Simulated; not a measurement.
# Zn4Ag4, PBE: a self-consistent calculation at fixed positions

Program: an electronic-structure code (development build), plane waves with its own PAW datasets. The cell is a slab in vacuum. It was generated, and needn't be a real material.

## Input

Lengths are in Å, energies in eV and positions fractional. Keys for the starting density, mixing and convergence are left out.

```yaml
crystal:
  lattice:
    - [3.123659, 0.0, 0.0]
    - [0.054496, -3.156366, 0.0]
    - [0.0, 0.0, 27.93587444]
  atoms:
    - { symbol: Zn, position: [0.483527, 0.495321, 0.35649781] }
    - { symbol: Zn, position: [0.491929, 0.485309, 0.47016888] }
    - { symbol: Zn, position: [0.48578, 0.488887, 0.58138694] }
    - { symbol: Zn, position: [0.452098, 0.480954, 0.69573174] }
    - { symbol: Ag, position: [0.003022, 0.00156, 0.30426826] }
    - { symbol: Ag, position: [0.989321, 0.991591, 0.41701503] }
    - { symbol: Ag, position: [0.991996, 0.983153, 0.52808289] }
    - { symbol: Ag, position: [0.984633, 0.991101, 0.63923523] }
kpoints:
  mp_grid: { grid: [6, 6, 1], shift: [0.5, 0.5, 0.0] }
magnetization:
  spin_polarized: false
scf:
  occupations: { method: fermi_dirac }
  lower_state_search: "off"
hamiltonian:
  pseudopotentials: { kind: paw }
  xc: pbe
efield:
  axis: 3
  dipole_correction: true
  amplitude: 0.216
basis:
  ecutwfc: 420
```

## Result

- Free energy: -43637.5818 eV per cell, -5454.6977 eV per atom (its zero depends on the PAW datasets)
- Energy extrapolated to zero smearing: -43637.5563 eV per cell
- Valence electrons: 124
- k-points at the start of the run: 18
- Spin: not polarised

Electrons near each atom are the smooth valence density's integral over a sphere (radii in Å: Zn 1.40, Ag 1.40). The spheres may overlap, only waves up to 11 Å⁻¹ are summed, and the values aren't ionic charges.

| Atom | Electrons |
|---|---|
| Zn 1 | 11.34 |
| Zn 2 | 11.38 |
| Zn 3 | 11.38 |
| Zn 4 | 11.07 |
| Ag 5 | 18.02 |
| Ag 6 | 18.15 |
| Ag 7 | 18.18 |
| Ag 8 | 18.14 |

Long-wave Fourier components of the smooth valence density, as its integral over the cell times exp(-iG·r), in electrons:

| h k l | d, Å | Re | Im |
|---|---|---|---|
| 0 0 1 | 27.936 | -87.0 | -3.92 |
| 0 0 2 | 13.968 | 14.3 | 1.36 |
| 0 0 3 | 9.312 | 25.5 | 3.98 |
| 0 0 4 | 6.984 | -12.7 | -3.55 |
| 0 0 5 | 5.587 | -13.1 | -2.86 |
| 0 0 6 | 4.656 | 12.7 | 5.72 |
| 0 0 7 | 3.991 | 6.81 | 1.45 |
| 0 0 8 | 3.492 | -14.9 | -13.0 |
| 0 1 0 | 3.156 | 17.7 | -0.01 |
| 0 1 1 | 3.136 | -12.2 | -10.9 |
| 0 1 -1 | 3.136 | -12.9 | 9.73 |
| 1 0 0 | 3.123 | 17.9 | -2.12 |
| 0 0 9 | 3.104 | 3.43 | 17.8 |
| 1 0 1 | 3.104 | -11.5 | -9.56 |

This state isn't known to be the ground state.
